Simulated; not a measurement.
# As4Re4La2, r2SCAN: a self-consistent calculation at fixed positions

Program: an electronic-structure code (development build), plane waves with its own PAW datasets. The cell is a known structure type with other elements put in, then strained and with its atoms displaced. It was generated, and needn't be a real material.

## Input

Lengths are in Å, energies in eV and positions fractional. Keys for the starting density, mixing and convergence are left out.

```yaml
crystal:
  lattice:
    - [-0.032525, 4.369697, 0.002028]
    - [4.357581, -0.033237, -0.004615]
    - [2.173988, 2.163083, -11.210524]
  atoms:
    - { symbol: As, position: [0.602879, 0.36611, 0.285088] }
    - { symbol: As, position: [0.441294, 0.655184, 0.71391] }
    - { symbol: Re, position: [0.965436, 0.766761, 0.558941] }
    - { symbol: Re, position: [0.053816, 0.337451, 0.414496] }
    - { symbol: Re, position: [0.412946, 0.1937, 0.581282] }
    - { symbol: Re, position: [0.548791, 0.784594, 0.411056] }
    - { symbol: La, position: [0.163693, 0.004383, 0.155354] }
    - { symbol: La, position: [0.909783, 0.007507, 0.805616] }
    - { symbol: As, position: [0.759291, 0.499922, 0.060899] }
    - { symbol: As, position: [0.197639, 0.546184, 0.964957] }
kpoints:
  mp_grid: { grid: [4, 4, 2], shift: [0.5, 0.0, 0.0] }
magnetization:
  spin_polarized: false
scf:
  occupations: { method: fermi_dirac }
  lower_state_search: "off"
hamiltonian:
  pseudopotentials: { kind: paw }
  xc: r2scan
basis:
  ecutwfc: 500
```

## Result

- Free energy: -75512.4454 eV per cell, -7551.2445 eV per atom (its zero depends on the PAW datasets)
- Energy extrapolated to zero smearing: -75512.3483 eV per cell
- Valence electrons: 142
- k-points at the start of the run: 16
- Spin: not polarised

Electrons near each atom are the smooth valence density's integral over a sphere (radii in Å: As 1.40, Re 1.40, La 1.40). The spheres may overlap, only waves up to 11 Å⁻¹ are summed, and the values aren't ionic charges.

| Atom | Electrons |
|---|---|
| As 1 | 14.40 |
| As 2 | 14.29 |
| Re 3 | 13.57 |
| Re 4 | 13.56 |
| Re 5 | 13.57 |
| Re 6 | 13.58 |
| La 7 | 8.22 |
| La 8 | 8.26 |
| As 9 | 14.68 |
| As 10 | 14.66 |

Long-wave Fourier components of the smooth valence density, as its integral over the cell times exp(-iG·r), in electrons:

| h k l | d, Å | Re | Im |
|---|---|---|---|
| 0 0 1 | 11.209 | -20.0 | -3.87 |
| 0 0 2 | 5.605 | 15.9 | -2.82 |
| 1 0 0 | 4.289 | -6.36 | -2.30 |
| 1 0 1 | 4.288 | 23.5 | 1.51 |
| 0 1 1 | 4.279 | -32.3 | 8.61 |
| 0 1 0 | 4.276 | -24.2 | 6.02 |
| 1 0 -1 | 3.773 | -2.41 | -0.06 |
| 1 0 2 | 3.770 | 18.9 | -3.33 |
| 0 1 2 | 3.768 | -7.23 | -0.18 |
| 0 1 -1 | 3.761 | 1.62 | -6.67 |
| 0 0 3 | 3.736 | 14.5 | -8.25 |
| 1 0 -2 | 3.131 | 18.7 | -7.64 |
| 0 1 3 | 3.128 | -16.0 | 6.22 |
| 1 0 3 | 3.128 | -6.84 | -0.50 |

This state isn't known to be the ground state.
